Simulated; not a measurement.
# O8V4, PBE: a self-consistent calculation at fixed positions

Program: an electronic-structure code (development build), plane waves with its own PAW datasets. The cell matches entry 1521122 of the Crystallography Open Database, at 1.000 times its volume per atom.

## Input

Lengths are in Å, energies in eV and positions fractional. Keys for the starting density, mixing and convergence are left out.

```yaml
crystal:
  lattice:
    - [4.5415, 2.8815, 0.0]
    - [4.5415, -2.8815, 0.0]
    - [0.02373, 0.0, -4.53194]
  atoms:
    - { symbol: O, position: [0.122, 0.122, 0.221] }
    - { symbol: O, position: [0.878, 0.878, 0.779] }
    - { symbol: V, position: [0.265, 0.735, 0.0] }
    - { symbol: V, position: [0.735, 0.265, 0.0] }
    - { symbol: V, position: [0.24, 0.24, 0.493] }
    - { symbol: V, position: [0.76, 0.76, 0.507] }
    - { symbol: O, position: [0.371, 0.901, 0.693] }
    - { symbol: O, position: [0.099, 0.629, 0.307] }
    - { symbol: O, position: [0.629, 0.099, 0.307] }
    - { symbol: O, position: [0.901, 0.371, 0.693] }
    - { symbol: O, position: [0.608, 0.608, 0.202] }
    - { symbol: O, position: [0.392, 0.392, 0.798] }
kpoints:
  mp_grid: { grid: [4, 4, 4], shift: [0.5, 0.5, 0.0] }
magnetization:
  spin_polarized: false
scf:
  occupations: { method: fermi_dirac, width: 0.049 }
  lower_state_search: "off"
hamiltonian:
  pseudopotentials: { kind: paw }
  xc: pbe
basis:
  ecutwfc: 420
```

## Result

- Free energy: -16196.1692 eV per cell, -1349.6808 eV per atom (its zero depends on the PAW datasets)
- Energy extrapolated to zero smearing: -16196.1385 eV per cell
- Valence electrons: 100
- k-points at the start of the run: 22
- Spin: not polarised

Electrons near each atom are the smooth valence density's integral over a sphere (radii in Å: O 0.95, V 1.40). The spheres may overlap, only waves up to 11 Å⁻¹ are summed, and the values aren't ionic charges.

| Atom | Electrons |
|---|---|
| O 1 | 5.80 |
| O 2 | 5.80 |
| V 3 | 13.26 |
| V 4 | 13.26 |
| V 5 | 13.97 |
| V 6 | 13.97 |
| O 7 | 5.75 |
| O 8 | 5.75 |
| O 9 | 5.75 |
| O 10 | 5.75 |
| O 11 | 5.74 |
| O 12 | 5.74 |

Long-wave Fourier components of the smooth valence density, as its integral over the cell times exp(-iG·r), in electrons:

| h k l | d, Å | Re | Im |
|---|---|---|---|
| 1 1 0 | 4.541 | -0.10 | 0.00 |
| 0 0 1 | 4.532 | -2.35 | 0.00 |
| 0 1 1 | 3.321 | -4.47 | 0.00 |
| 1 0 1 | 3.321 | -4.47 | 0.00 |
| 0 1 -1 | 3.312 | -3.92 | 0.00 |
| 1 0 -1 | 3.312 | -3.92 | 0.00 |
| 1 1 1 | 3.216 | 34.9 | 0.00 |
| 1 1 -1 | 3.200 | 36.0 | 0.00 |
| 1 -1 0 | 2.881 | 0.57 | 0.00 |
| 1 2 0 | 2.680 | -7.47 | 0.00 |
| 2 1 0 | 2.680 | -7.47 | 0.00 |
| 0 2 0 | 2.433 | -23.5 | 0.00 |
| 2 0 0 | 2.433 | -23.5 | 0.00 |
| 1 -1 1 | 2.432 | -18.7 | 0.00 |

This state isn't known to be the ground state.
